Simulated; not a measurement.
# Te4CdAl2, a composed functional: a self-consistent calculation at fixed positions

Program: an electronic-structure code (development build), plane waves with its own PAW datasets. The cell is disordered. It was generated, and needn't be a real material.

## Input

Lengths are in Å, energies in eV and positions fractional. Keys for the starting density, mixing and convergence are left out.

```yaml
crystal:
  lattice:
    - [5.762037, 0.897652, 0.50824]
    - [0.329983, 6.276044, -0.031934]
    - [-0.821643, -0.370955, 6.205741]
  atoms:
    - { symbol: Te, position: [0.437167, 0.523807, 0.375517] }
    - { symbol: Te, position: [0.892557, 0.605732, 0.674458] }
    - { symbol: Te, position: [0.10429, 0.027361, 0.549353] }
    - { symbol: Te, position: [0.123714, 0.248943, 0.038646] }
    - { symbol: Cd, position: [0.786723, 0.808123, 0.172418] }
    - { symbol: Al, position: [0.391879, 0.624727, 0.884732] }
    - { symbol: Al, position: [0.600412, 0.092169, 0.734639] }
kpoints:
  mp_grid: { grid: [3, 3, 3], shift: [0.5, 0.5, 0.0] }
magnetization:
  spin_polarized: false
scf:
  occupations: { method: fermi_dirac }
  lower_state_search: "off"
hamiltonian:
  pseudopotentials: { kind: paw }
  xc: { exchange: { pbe: 0.72, rpbe: 0.28 }, correlation: pbesol }
basis:
  ecutwfc: 420
```

## Result

- Free energy: -37314.0371 eV per cell, -5330.5767 eV per atom (its zero depends on the PAW datasets)
- Energy extrapolated to zero smearing: -37313.9485 eV per cell
- Valence electrons: 90
- k-points at the start of the run: 14
- Spin: not polarised

Electrons near each atom are the smooth valence density's integral over a sphere (radii in Å: Te 1.40, Cd 1.40, Al 1.40). The spheres may overlap, only waves up to 11 Å⁻¹ are summed, and the values aren't ionic charges.

| Atom | Electrons |
|---|---|
| Te 1 | 13.94 |
| Te 2 | 13.94 |
| Te 3 | 13.93 |
| Te 4 | 13.91 |
| Cd 5 | 18.55 |
| Al 6 | 1.62 |
| Al 7 | 1.60 |

Long-wave Fourier components of the smooth valence density, as the integral over the cell of the density times exp(-iG·r), in electrons:

| h k l | d, Å | Re | Im |
|---|---|---|---|
| 0 0 1 | 6.250 | -6.18 | -9.17 |
| 0 1 0 | 6.140 | -4.18 | 11.4 |
| 1 0 0 | 5.726 | 19.5 | 2.63 |
| 1 1 0 | 4.685 | -13.4 | -4.75 |
| 0 1 -1 | 4.522 | -2.35 | -5.65 |
| 1 0 -1 | 4.306 | -0.08 | -6.71 |
| 0 1 1 | 4.251 | 9.32 | -7.58 |
| 1 0 1 | 4.143 | 7.89 | 17.3 |
| 1 1 -1 | 3.899 | -32.3 | 4.01 |
| 1 -1 0 | 3.821 | 39.2 | 0.68 |
| 1 1 1 | 3.615 | -12.8 | 0.21 |
| 1 -1 1 | 3.279 | 16.9 | -6.57 |
| 1 -1 -1 | 3.242 | -16.5 | 33.2 |
| 0 0 2 | 3.125 | 2.65 | -19.4 |

This state isn't known to be the ground state.
